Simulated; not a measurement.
# KYbS2, r2SCAN +U: a self-consistent calculation at fixed positions

Program: an electronic-structure code (development build), plane waves with its own PAW datasets. The cell is strained, with displaced atoms. It was generated, and needn't be a real material.

## Input

Lengths are in Å, energies in eV and positions fractional. Keys for the starting density, mixing and convergence are left out.

```yaml
crystal:
  lattice:
    - [3.928467, 0.007494, -0.01908]
    - [-1.957744, 3.416207, 0.033166]
    - [-0.039341, -2.229902, 7.301615]
  atoms:
    - { symbol: K, position: [0.023362, 0.992843, 0.014081] }
    - { symbol: Yb, position: [0.518115, 0.962275, 0.50565] }
    - { symbol: S, position: [0.192433, 0.419648, 0.698061] }
    - { symbol: S, position: [0.883894, 0.627375, 0.309276] }
kpoints:
  mp_grid: { grid: [5, 6, 3], shift: [0.0, 0.0, 0.0] }
magnetization:
  spin_polarized: false
scf:
  occupations: { method: fermi_dirac, width: 0.0316 }
hamiltonian:
  pseudopotentials: { kind: paw }
  xc: r2scan
  hubbard:
    projectors: all-electron-ortho-atomic
    sites: [{ species: Yb, l: f, u_eff: 7.05 }]
basis:
  ecutwfc: 500
```

## Result

- Free energy: -17165.4096 eV per cell, -4291.3524 eV per atom (its zero depends on the PAW datasets)
- Energy extrapolated to zero smearing: -17165.4034 eV per cell
- Valence electrons: 45
- k-points at the start of the run: 46
- Spin: not polarised

Electrons near each atom are the smooth valence density's integral over a sphere (radii in Å: K 1.40, Yb 1.40, S 1.32). The spheres may overlap, only waves up to 11 Å⁻¹ are summed, and the values aren't ionic charges.

| Atom | Electrons |
|---|---|
| K 1 | 7.87 |
| Yb 2 | 22.26 |
| S 3 | 5.39 |
| S 4 | 5.43 |

Eigenvalues of the Hubbard occupation matrices (for one spin):

- Yb 2 4f: 0.87 0.98 0.99 1.00 1.00 1.00 1.00

Long-wave Fourier components of the smooth valence density, as its integral over the cell times exp(-iG·r), in electrons:

| h k l | d, Å | Re | Im |
|---|---|---|---|
| 0 0 1 | 7.317 | -17.9 | 0.17 |
| 0 0 2 | 3.658 | 18.4 | -2.06 |
| 0 1 -1 | 3.372 | -13.3 | -3.76 |
| 1 0 0 | 3.371 | -8.29 | 0.29 |
| 1 -1 0 | 3.368 | -10.7 | 4.93 |
| 0 1 0 | 3.278 | 17.4 | 5.05 |
| 1 0 -1 | 3.260 | 16.8 | -0.39 |
| 1 -1 1 | 3.234 | 15.4 | -7.31 |
| 1 -1 -1 | 2.910 | 25.0 | -5.86 |
| 1 0 1 | 2.896 | 23.5 | -4.30 |
| 0 1 -2 | 2.885 | 25.1 | 5.44 |
| 0 1 1 | 2.716 | -6.95 | -3.97 |
| 1 0 -2 | 2.696 | -10.5 | 0.69 |
| 1 -1 2 | 2.669 | -7.23 | 4.34 |

This state isn't known to be the ground state.
